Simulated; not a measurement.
# Gd2Pd6B2, a composed functional: a self-consistent calculation at fixed positions

Program: an electronic-structure code (development build), plane waves with its own PAW datasets. The cell is a slab in vacuum. It was generated, and needn't be a real material.

## Input

Lengths are in Å, energies in eV and positions fractional. Keys for the starting density, mixing and convergence are left out.

```yaml
crystal:
  lattice:
    - [5.891525, 0.0, 0.0]
    - [2.679307, 5.119141, 0.0]
    - [0.0, 0.0, 20.64118251]
  atoms:
    - { symbol: Gd, position: [0.744093, 0.750416, 0.47227801] }
    - { symbol: Gd, position: [0.406795, 0.426377, 0.58663087] }
    - { symbol: Pd, position: [0.235928, 0.765539, 0.47040045] }
    - { symbol: Pd, position: [0.890617, 0.432383, 0.58820189] }
    - { symbol: Pd, position: [0.729585, 0.266044, 0.46989381] }
    - { symbol: Pd, position: [0.398719, 0.928821, 0.58724892] }
    - { symbol: Pd, position: [0.246721, 0.252594, 0.46548801] }
    - { symbol: Pd, position: [0.900768, 0.933899, 0.58457734] }
    - { symbol: B, position: [0.421727, 0.411734, 0.41179811] }
    - { symbol: B, position: [0.078218, 0.084035, 0.5241613] }
kpoints:
  mp_grid: { grid: [4, 4, 1], shift: [0.0, 0.5, 0.0] }
magnetization:
  spin_polarized: false
scf:
  occupations: { method: fermi_dirac }
  lower_state_search: "off"
hamiltonian:
  pseudopotentials: { kind: paw }
  xc: { exchange: r2scan, correlation: pbe }
efield:
  axis: 3
  dipole_correction: true
basis:
  ecutwfc: 500
```

## Result

- Free energy: -60899.0873 eV per cell, -6089.9087 eV per atom (its zero depends on the PAW datasets)
- Energy extrapolated to zero smearing: -60898.8935 eV per cell
- Valence electrons: 150
- k-points at the start of the run: 8
- Spin: not polarised

Electrons near each atom are the smooth valence density's integral over a sphere (radii in Å: Gd 1.40, Pd 1.40, B 1.15). The spheres may overlap, only waves up to 11 Å⁻¹ are summed, and the values aren't ionic charges.

| Atom | Electrons |
|---|---|
| Gd 1 | 15.92 |
| Gd 2 | 15.90 |
| Pd 3 | 17.59 |
| Pd 4 | 17.33 |
| Pd 5 | 17.59 |
| Pd 6 | 17.38 |
| Pd 7 | 17.58 |
| Pd 8 | 17.42 |
| B 9 | 2.74 |
| B 10 | 3.34 |

Long-wave Fourier components of the smooth valence density, as its integral over the cell times exp(-iG·r), in electrons:

| h k l | d, Å | Re | Im |
|---|---|---|---|
| 0 0 1 | 20.641 | -136 | 22.2 |
| 0 0 2 | 10.321 | 99.6 | -33.6 |
| 0 0 3 | 6.880 | -52.7 | 28.4 |
| 1 0 0 | 5.220 | -0.80 | -1.47 |
| 0 0 4 | 5.160 | 9.60 | -7.57 |
| 0 1 0 | 5.119 | 0.89 | -3.12 |
| 1 0 1 | 5.061 | -1.65 | 2.83 |
| 1 0 -1 | 5.061 | 2.61 | -0.05 |
| 1 1 0 | 4.990 | 4.17 | -2.01 |
| 0 1 1 | 4.969 | -2.50 | 4.45 |
| 0 1 -1 | 4.969 | 0.30 | 1.02 |
| 1 1 1 | 4.851 | -1.53 | 1.62 |
| 1 1 -1 | 4.851 | -6.43 | 1.96 |
| 1 0 2 | 4.658 | 3.94 | -3.64 |

This state isn't known to be the ground state.
